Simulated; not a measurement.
# Er2Ge6Cr2, PBE: a self-consistent calculation at fixed positions

Program: an electronic-structure code (development build), plane waves with its own PAW datasets. The cell is a known structure type with other elements put in, at an estimated volume. It was generated, and needn't be a real material.

## Input

Lengths are in Å, energies in eV and positions fractional. Keys for the starting density, mixing and convergence are left out.

```yaml
crystal:
  lattice:
    - [7.8349412, 0.0, 0.0]
    - [0.0, 3.63626681, 0.0]
    - [-1.25199771, 0.0, 6.09924177]
  atoms:
    - { symbol: Er, position: [0.2909, 0.25, 0.8236], spin: 3.0 }
    - { symbol: Er, position: [0.7091, 0.75, 0.1764], spin: 3.0 }
    - { symbol: Ge, position: [0.992, 0.25, 0.41], spin: 0.0 }
    - { symbol: Ge, position: [0.008, 0.75, 0.59], spin: 0.0 }
    - { symbol: Cr, position: [0.7783, 0.25, 0.6903], spin: 3.0 }
    - { symbol: Cr, position: [0.2217, 0.75, 0.3097], spin: 3.0 }
    - { symbol: Ge, position: [0.996, 0.25, 0.085], spin: 0.0 }
    - { symbol: Ge, position: [0.004, 0.75, 0.915], spin: 0.0 }
    - { symbol: Ge, position: [0.475, 0.25, 0.416], spin: 0.0 }
    - { symbol: Ge, position: [0.525, 0.75, 0.584], spin: 0.0 }
kpoints:
  mp_grid: { grid: [3, 5, 3], shift: [0.0, 0.5, 0.0] }
magnetization:
  spin_polarized: true
scf:
  occupations: { method: gaussian, width: 0.012 }
hamiltonian:
  pseudopotentials: { kind: paw }
  xc: pbe
basis:
  ecutwfc: 420
```

## Result

- Free energy: -56691.6110 eV per cell, -5669.1611 eV per atom (its zero depends on the PAW datasets)
- Energy extrapolated to zero smearing: -56691.6099 eV per cell
- Valence electrons: 156
- k-points at the start of the run: 23 (the crystal's symmetry wasn't imposed)
- Spin: collinear
- Total spin moment of the cell: about 10.1 μB

Electrons near each atom are the smooth valence density's integral over a sphere (radii in Å: Er 1.40, Ge 1.40, Cr 1.40). The spheres may overlap, only waves up to 11 Å⁻¹ are summed, and the values aren't ionic charges. The spin moments are the program's own, from other spheres that don't overlap.

| Atom | Electrons | Spin moment, μB |
|---|---|---|
| Er 1 | 20.03 | 2.40 |
| Er 2 | 20.03 | 2.40 |
| Ge 3 | 14.21 | -0.01 |
| Ge 4 | 14.21 | -0.01 |
| Cr 5 | 13.35 | 2.66 |
| Cr 6 | 13.35 | 2.66 |
| Ge 7 | 14.24 | -0.02 |
| Ge 8 | 14.24 | -0.02 |
| Ge 9 | 13.76 | -0.01 |
| Ge 10 | 13.76 | -0.01 |

Long-wave Fourier components of the smooth valence density, as its integral over the cell times exp(-iG·r), in electrons:

| h k l | d, Å | Re | Im |
|---|---|---|---|
| 1 0 0 | 7.675 | 20.6 | 0.00 |
| 0 0 1 | 6.099 | -13.2 | 0.00 |
| 1 0 -1 | 5.325 | 6.10 | 0.00 |
| 1 0 1 | 4.367 | 23.2 | 0.00 |
| 2 0 0 | 3.837 | 15.2 | 0.00 |
| 2 0 -1 | 3.590 | -6.47 | 0.00 |
| 1 1 0 | 3.286 | -11.6 | 0.00 |
| 1 -1 0 | 3.286 | 11.6 | 0.00 |
| 0 1 1 | 3.123 | 13.7 | 0.00 |
| 0 1 -1 | 3.123 | -13.7 | 0.00 |
| 1 0 -2 | 3.053 | -27.2 | 0.00 |
| 0 0 2 | 3.050 | -4.23 | 0.00 |
| 1 1 -1 | 3.003 | -3.02 | 0.00 |
| 1 -1 -1 | 3.003 | 3.02 | 0.00 |

This state isn't known to be the ground state. An open f shell has many self-consistent states, and a run often ends in a higher one.
